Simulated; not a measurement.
# Pt9Pb9Gd9, a composed functional: a self-consistent calculation at fixed positions

Program: an electronic-structure code (development build), plane waves with its own PAW datasets. The cell is a slab in vacuum. It was generated, and needn't be a real material.

## Input

Lengths are in Å, energies in eV and positions fractional. Keys for the starting density, mixing and convergence are left out.

```yaml
crystal:
  lattice:
    - [8.515536, 0.0, 0.0]
    - [-1.567881, 8.638814, 0.0]
    - [0.0, 0.0, 21.363938]
  atoms:
    - { symbol: Pt, position: [0.256189, 0.60566, 0.032325] }
    - { symbol: Pt, position: [0.005034, 0.350315, 0.15963] }
    - { symbol: Pt, position: [0.733984, 0.082381, 0.298555] }
    - { symbol: Pt, position: [0.603707, 0.254769, 0.040187] }
    - { symbol: Pt, position: [0.334581, 0.020227, 0.163905] }
    - { symbol: Pt, position: [0.069267, 0.733754, 0.298859] }
    - { symbol: Pb, position: [0.865284, 0.121116, 0.059288] }
    - { symbol: Pb, position: [0.598764, 0.866082, 0.199283] }
    - { symbol: Pb, position: [0.331243, 0.605029, 0.328917] }
    - { symbol: Pb, position: [0.551315, 0.544508, 0.099013] }
    - { symbol: Pb, position: [0.289822, 0.28722, 0.233475] }
    - { symbol: Pb, position: [0.027021, 0.038959, 0.356701] }
    - { symbol: Pb, position: [0.115553, 0.866767, 0.071702] }
    - { symbol: Pb, position: [0.875723, 0.593852, 0.191585] }
    - { symbol: Pb, position: [0.579807, 0.356753, 0.335756] }
    - { symbol: Pt, position: [0.794536, 0.789911, 0.095965] }
    - { symbol: Pt, position: [0.540215, 0.559534, 0.225506] }
    - { symbol: Pt, position: [0.261229, 0.272088, 0.360496] }
    - { symbol: Gd, position: [0.913045, 0.487847, 0.051646] }
    - { symbol: Gd, position: [0.643982, 0.240547, 0.172788] }
    - { symbol: Gd, position: [0.356508, 0.979985, 0.313446] }
    - { symbol: Gd, position: [0.27326, 0.273929, 0.069755] }
    - { symbol: Gd, position: [0.993531, 0.990189, 0.200624] }
    - { symbol: Gd, position: [0.72696, 0.739804, 0.339137] }
    - { symbol: Gd, position: [0.500507, 0.913362, 0.043565] }
    - { symbol: Gd, position: [0.242894, 0.664006, 0.174267] }
    - { symbol: Gd, position: [0.987299, 0.409453, 0.301579] }
kpoints:
  mp_grid: { grid: [2, 2, 1], shift: [0.0, 0.5, 0.0] }
magnetization:
  spin_polarized: false
scf:
  occupations: { method: fermi_dirac }
  lower_state_search: "off"
hamiltonian:
  pseudopotentials: { kind: paw }
  xc: { exchange: b88, correlation: vwn5 }
basis:
  ecutwfc: 420
```

## Result

- Free energy: -307214.3394 eV per cell, -11378.3089 eV per atom (its zero depends on the PAW datasets)
- Energy extrapolated to zero smearing: -307213.1195 eV per cell
- Valence electrons: 450
- k-points at the start of the run: 2
- Spin: not polarised

Electrons near each atom are the smooth valence density's integral over a sphere (radii in Å: Pt 1.40, Pb 1.40, Gd 1.40). The spheres may overlap, only waves up to 11 Å⁻¹ are summed, and the values aren't ionic charges.

| Atom | Electrons |
|---|---|
| Pt 1 | 16.96 |
| Pt 2 | 17.13 |
| Pt 3 | 16.95 |
| Pt 4 | 17.06 |
| Pt 5 | 17.08 |
| Pt 6 | 17.07 |
| Pb 7 | 12.18 |
| Pb 8 | 12.24 |
| Pb 9 | 12.19 |
| Pb 10 | 12.26 |
| Pb 11 | 12.23 |
| Pb 12 | 12.20 |
| Pb 13 | 12.21 |
| Pb 14 | 12.31 |
| Pb 15 | 12.12 |
| Pt 16 | 17.08 |
| Pt 17 | 17.12 |
| Pt 18 | 17.09 |
| Gd 19 | 15.95 |
| Gd 20 | 15.93 |
| Gd 21 | 15.90 |
| Gd 22 | 15.88 |
| Gd 23 | 15.89 |
| Gd 24 | 15.85 |
| Gd 25 | 15.86 |
| Gd 26 | 15.94 |
| Gd 27 | 15.93 |

Long-wave Fourier components of the smooth valence density, as its integral over the cell times exp(-iG·r), in electrons:

| h k l | d, Å | Re | Im |
|---|---|---|---|
| 0 0 1 | 21.364 | 124 | -322 |
| 0 0 2 | 10.682 | -81.1 | -78.8 |
| 0 1 0 | 8.639 | -7.55 | -5.73 |
| 1 0 0 | 8.379 | -2.28 | -12.4 |
| 0 1 1 | 8.009 | -10.9 | 6.11 |
| 0 1 -1 | 8.009 | -8.16 | 0.85 |
| 1 0 1 | 7.800 | -16.3 | 5.00 |
| 1 0 -1 | 7.800 | 0.75 | 10.7 |
| 0 0 3 | 7.121 | 60.5 | -41.9 |
| 0 1 2 | 6.717 | 3.67 | 0.08 |
| 0 1 -2 | 6.717 | -9.94 | -13.5 |
| 1 -1 0 | 6.636 | -3.41 | -2.29 |
| 1 0 2 | 6.593 | 6.04 | 5.33 |
| 1 0 -2 | 6.593 | -20.9 | -0.74 |

This state isn't known to be the ground state.
